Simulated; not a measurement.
# Ba3V2O8, a composed functional +U: a self-consistent calculation at fixed positions

Program: an electronic-structure code (development build), plane waves with its own PAW datasets. The cell is strained, with displaced atoms. It was generated, and needn't be a real material.

## Input

Lengths are in Å, energies in eV and positions fractional. Keys for the starting density, mixing and convergence are left out.

```yaml
crystal:
  lattice:
    - [2.95186529, 1.81046097, 7.25657223]
    - [-2.97939997, 1.77681356, 7.27570123]
    - [-0.04290685, -3.08528457, 7.14808045]
  atoms:
    - { symbol: Ba, position: [0.99687551, 0.99600292, 0.0032483] }
    - { symbol: Ba, position: [0.79330333, 0.8022095, 0.78912381] }
    - { symbol: Ba, position: [0.19753152, 0.20811116, 0.20628717] }
    - { symbol: V, position: [0.58867248, 0.5974005, 0.59233599] }
    - { symbol: V, position: [0.41655032, 0.40728142, 0.4033644] }
    - { symbol: O, position: [0.66572744, 0.66797856, 0.67695032] }
    - { symbol: O, position: [0.33443211, 0.33054858, 0.32877737] }
    - { symbol: O, position: [0.72637956, 0.25405521, 0.7217875] }
    - { symbol: O, position: [0.71962476, 0.72294773, 0.25394176] }
    - { symbol: O, position: [0.2545881, 0.72956663, 0.71349476] }
    - { symbol: O, position: [0.26980079, 0.7542322, 0.27885083] }
    - { symbol: O, position: [0.74653362, 0.28030667, 0.27514626] }
    - { symbol: O, position: [0.26598273, 0.28424665, 0.74584719] }
kpoints:
  mp_grid: { grid: [4, 4, 4], shift: [0.5, 0.0, 0.0] }
magnetization:
  spin_polarized: false
scf:
  occupations: { method: fermi_dirac, width: 0.0956 }
  lower_state_search: "off"
hamiltonian:
  pseudopotentials: { kind: paw }
  xc: { exchange: rpbe, correlation: lda }
  hubbard:
    projectors: all-electron-ortho-atomic
    sites: [{ species: V, l: d, u: 3.76, j: 0.9 }]
basis:
  ecutwfc: 420
```

## Result

- Free energy: -28580.2377 eV per cell, -2198.4798 eV per atom (its zero depends on the PAW datasets)
- Energy extrapolated to zero smearing: -28580.2377 eV per cell
- Valence electrons: 104
- k-points at the start of the run: 32
- Spin: not polarised

Electrons near each atom are the smooth valence density's integral over a sphere (radii in Å: Ba 1.40, V 1.40, O 0.95). The spheres may overlap, only waves up to 11 Å⁻¹ are summed, and the values aren't ionic charges.

| Atom | Electrons |
|---|---|
| Ba 1 | 7.36 |
| Ba 2 | 7.38 |
| Ba 3 | 7.38 |
| V 4 | 15.53 |
| V 5 | 15.47 |
| O 6 | 5.77 |
| O 7 | 5.75 |
| O 8 | 5.78 |
| O 9 | 5.87 |
| O 10 | 5.80 |
| O 11 | 5.76 |
| O 12 | 5.83 |
| O 13 | 5.86 |

Eigenvalues of the Hubbard occupation matrices (for one spin):

- V 4 3d: 0.30 0.30 0.36 0.36 0.37
- V 5 3d: 0.29 0.30 0.36 0.36 0.37

Long-wave Fourier components of the smooth valence density, as its integral over the cell times exp(-iG·r), in electrons:

| h k l | d, Å | Re | Im |
|---|---|---|---|
| 1 1 1 | 7.221 | 0.39 | -0.20 |
| 1 0 0 | 4.979 | -16.9 | 0.42 |
| 0 1 0 | 4.942 | -16.6 | 0.38 |
| 0 0 1 | 4.708 | -17.3 | -0.28 |
| 0 1 1 | 4.576 | 8.69 | -0.31 |
| 1 1 0 | 4.526 | 10.6 | -0.74 |
| 1 0 1 | 4.518 | 9.82 | 0.40 |
| 1 2 1 | 3.747 | -16.9 | 0.46 |
| 2 1 1 | 3.746 | -16.7 | 0.23 |
| 2 2 2 | 3.610 | -25.7 | 0.45 |
| 1 1 2 | 3.541 | -16.0 | 0.36 |
| 2 2 1 | 3.317 | 20.9 | 0.13 |
| 1 2 2 | 3.270 | 20.1 | 0.12 |
| 2 1 2 | 3.237 | 19.8 | -0.09 |

This state isn't known to be the ground state.
